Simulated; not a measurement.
# Rh4Tb2, PBE: a self-consistent calculation at fixed positions

Program: an electronic-structure code (development build), plane waves with its own PAW datasets. The cell matches entry 1537881 of the Crystallography Open Database, at 1.015 times its volume per atom.

## Input

Lengths are in Å, energies in eV and positions fractional. Keys for the starting density, mixing and convergence are left out.

```yaml
crystal:
  lattice:
    - [0.0, 3.76399, 3.76399]
    - [3.76399, 0.0, 3.76399]
    - [3.76399, 3.76399, 0.0]
  atoms:
    - { symbol: Rh, position: [0.625, 0.625, 0.625] }
    - { symbol: Rh, position: [0.125, 0.625, 0.625] }
    - { symbol: Rh, position: [0.625, 0.625, 0.125] }
    - { symbol: Rh, position: [0.625, 0.125, 0.625] }
    - { symbol: Tb, position: [0.0, 0.0, 0.0] }
    - { symbol: Tb, position: [0.25, 0.25, 0.25] }
kpoints:
  mp_grid: { grid: [4, 4, 4], shift: [0.0, 0.0, 0.0] }
magnetization:
  spin_polarized: false
scf:
  occupations: { method: fermi_dirac }
  lower_state_search: "off"
hamiltonian:
  pseudopotentials: { kind: paw }
  xc: pbe
basis:
  ecutwfc: 420
```

## Result

- Free energy: -45492.8281 eV per cell, -7582.1380 eV per atom (its zero depends on the PAW datasets)
- Energy extrapolated to zero smearing: -45492.0050 eV per cell
- Valence electrons: 106
- k-points at the start of the run: 8
- Spin: not polarised

Electrons near each atom are the smooth valence density's integral over a sphere (radii in Å: Rh 1.40, Tb 1.40). The spheres may overlap, only waves up to 11 Å⁻¹ are summed, and the values aren't ionic charges.

| Atom | Electrons |
|---|---|
| Rh 1 | 16.38 |
| Rh 2 | 16.38 |
| Rh 3 | 16.38 |
| Rh 4 | 16.38 |
| Tb 5 | 16.96 |
| Tb 6 | 16.96 |

Long-wave Fourier components of the smooth valence density, as its integral over the cell times exp(-iG·r), in electrons:

| h k l | d, Å | Re | Im |
|---|---|---|---|
| 0 0 1 | 4.346 | -4.51 | 4.51 |
| 0 1 0 | 4.346 | -4.51 | 4.51 |
| 1 0 0 | 4.346 | -4.51 | 4.51 |
| 1 1 1 | 4.346 | -4.51 | -4.51 |
| 0 1 -1 | 2.662 | 20.9 | 0.00 |
| 1 0 -1 | 2.662 | 20.9 | 0.00 |
| 1 1 2 | 2.662 | 20.9 | 0.00 |
| 1 2 1 | 2.662 | 20.9 | 0.00 |
| 1 -1 0 | 2.662 | 20.9 | 0.00 |
| 2 1 1 | 2.662 | 20.9 | 0.00 |
| 0 1 2 | 2.270 | 20.3 | 20.3 |
| 0 2 1 | 2.270 | 20.3 | 20.3 |
| 1 0 2 | 2.270 | 20.3 | 20.3 |
| 1 1 -1 | 2.270 | 20.3 | -20.3 |

This state isn't known to be the ground state.
